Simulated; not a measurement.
# VPbO3, PBE: a self-consistent calculation at fixed positions

Program: an electronic-structure code (development build), plane waves with its own PAW datasets. The cell is strained, with displaced atoms. It was generated, and needn't be a real material.

## Input

Lengths are in Å, energies in eV and positions fractional. Keys for the starting density, mixing and convergence are left out.

```yaml
crystal:
  lattice:
    - [3.806582, 0.010904, 0.005075]
    - [0.010904, 3.887812, 0.006374]
    - [0.006237, 0.007834, 4.876729]
  atoms:
    - { symbol: V, position: [0.021545, 0.978303, 0.999661] }
    - { symbol: Pb, position: [0.537163, 0.507643, 0.570571] }
    - { symbol: O, position: [0.524381, 0.013467, 0.876653] }
    - { symbol: O, position: [0.961546, 0.506396, 0.895622] }
    - { symbol: O, position: [0.02034, 0.993994, 0.348851] }
kpoints:
  mp_grid: { grid: [5, 5, 4], shift: [0.0, 0.0, 0.5] }
magnetization:
  spin_polarized: false
scf:
  occupations: { method: fermi_dirac, width: 0.0351 }
  lower_state_search: "off"
hamiltonian:
  pseudopotentials: { kind: paw }
  xc: pbe
basis:
  ecutwfc: 420
```

## Result

- Free energy: -16522.6061 eV per cell, -3304.5212 eV per atom (its zero depends on the PAW datasets)
- Energy extrapolated to zero smearing: -16522.5944 eV per cell
- Valence electrons: 45
- k-points at the start of the run: 50
- Spin: not polarised

Electrons near each atom are the smooth valence density's integral over a sphere (radii in Å: V 1.40, Pb 1.40, O 0.95). The spheres may overlap, only waves up to 11 Å⁻¹ are summed, and the values aren't ionic charges.

| Atom | Electrons |
|---|---|
| V 1 | 13.21 |
| Pb 2 | 11.88 |
| O 3 | 5.67 |
| O 4 | 5.67 |
| O 5 | 5.64 |

Long-wave Fourier components of the smooth valence density, as the integral over the cell of the density times exp(-iG·r), in electrons:

| h k l | d, Å | Re | Im |
|---|---|---|---|
| 0 0 1 | 4.877 | 6.06 | 7.20 |
| 0 1 0 | 3.888 | 5.22 | 1.72 |
| 1 0 0 | 3.807 | 5.34 | 2.16 |
| 0 1 1 | 3.045 | 12.2 | -5.93 |
| 0 1 -1 | 3.035 | 11.9 | 7.06 |
| 1 0 1 | 3.004 | 10.1 | -8.14 |
| 1 0 -1 | 2.997 | 14.7 | 6.20 |
| 1 1 0 | 2.728 | 10.1 | -2.05 |
| 1 -1 0 | 2.712 | 9.80 | -4.83 |
| 0 0 2 | 2.438 | 10.6 | 6.64 |
| 1 1 1 | 2.385 | -5.51 | -3.83 |
| 1 1 -1 | 2.376 | -5.94 | 7.13 |
| 1 -1 -1 | 2.371 | -6.44 | 4.21 |
| 1 -1 1 | 2.370 | -5.64 | -6.61 |

This state isn't known to be the ground state.
